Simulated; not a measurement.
# Be6Rh2, r2SCAN: a self-consistent calculation at fixed positions

Program: an electronic-structure code (development build), plane waves with its own PAW datasets. The cell is a known structure type with other elements put in, at an estimated volume. It was generated, and needn't be a real material.

## Input

Lengths are in Å, energies in eV and positions fractional. Keys for the starting density, mixing and convergence are left out.

```yaml
crystal:
  lattice:
    - [4.25450103, 0.0, 0.0]
    - [0.0, 4.25450103, 0.0]
    - [0.0, 0.0, 4.25450103]
  atoms:
    - { symbol: Be, position: [0.25, 0.0, 0.5] }
    - { symbol: Be, position: [0.5, 0.75, 0.0] }
    - { symbol: Be, position: [0.75, 0.0, 0.5] }
    - { symbol: Be, position: [0.5, 0.25, 0.0] }
    - { symbol: Be, position: [0.0, 0.5, 0.75] }
    - { symbol: Be, position: [0.0, 0.5, 0.25] }
    - { symbol: Rh, position: [0.0, 0.0, 0.0] }
    - { symbol: Rh, position: [0.5, 0.5, 0.5] }
kpoints:
  mp_grid: { grid: [4, 4, 4], shift: [0.5, 0.5, 0.5] }
magnetization:
  spin_polarized: false
scf:
  occupations: { method: fermi_dirac }
  lower_state_search: "off"
hamiltonian:
  pseudopotentials: { kind: paw }
  xc: r2scan
basis:
  ecutwfc: 500
```

## Result

- Free energy: -13392.4817 eV per cell, -1674.0602 eV per atom (its zero depends on the PAW datasets)
- Energy extrapolated to zero smearing: -13392.4100 eV per cell
- Valence electrons: 46
- k-points at the start of the run: 4
- Spin: not polarised

Electrons near each atom are the smooth valence density's integral over a sphere (radii in Å: Be 1.31, Rh 1.40). The spheres may overlap, only waves up to 11 Å⁻¹ are summed, and the values aren't ionic charges.

| Atom | Electrons |
|---|---|
| Be 1 | 2.30 |
| Be 2 | 2.30 |
| Be 3 | 2.30 |
| Be 4 | 2.30 |
| Be 5 | 2.30 |
| Be 6 | 2.30 |
| Rh 7 | 16.73 |
| Rh 8 | 16.73 |

Long-wave Fourier components of the smooth valence density, as its integral over the cell times exp(-iG·r), in electrons:

| h k l | d, Å | Re | Im |
|---|---|---|---|
| 0 1 1 | 3.008 | 20.4 | 0.00 |
| 0 1 -1 | 3.008 | 20.4 | 0.00 |
| 1 0 1 | 3.008 | 20.4 | 0.00 |
| 1 0 -1 | 3.008 | 20.4 | 0.00 |
| 1 1 0 | 3.008 | 20.4 | 0.00 |
| 1 -1 0 | 3.008 | 20.4 | 0.00 |
| 0 0 2 | 2.127 | 14.8 | 0.00 |
| 0 2 0 | 2.127 | 14.8 | 0.00 |
| 2 0 0 | 2.127 | 14.8 | 0.00 |
| 0 1 2 | 1.903 | -0.02 | 0.00 |
| 0 1 -2 | 1.903 | -0.02 | 0.00 |
| 0 2 1 | 1.903 | 0.02 | 0.00 |
| 0 2 -1 | 1.903 | 0.02 | 0.00 |
| 1 0 2 | 1.903 | 0.02 | 0.00 |

This state isn't known to be the ground state.
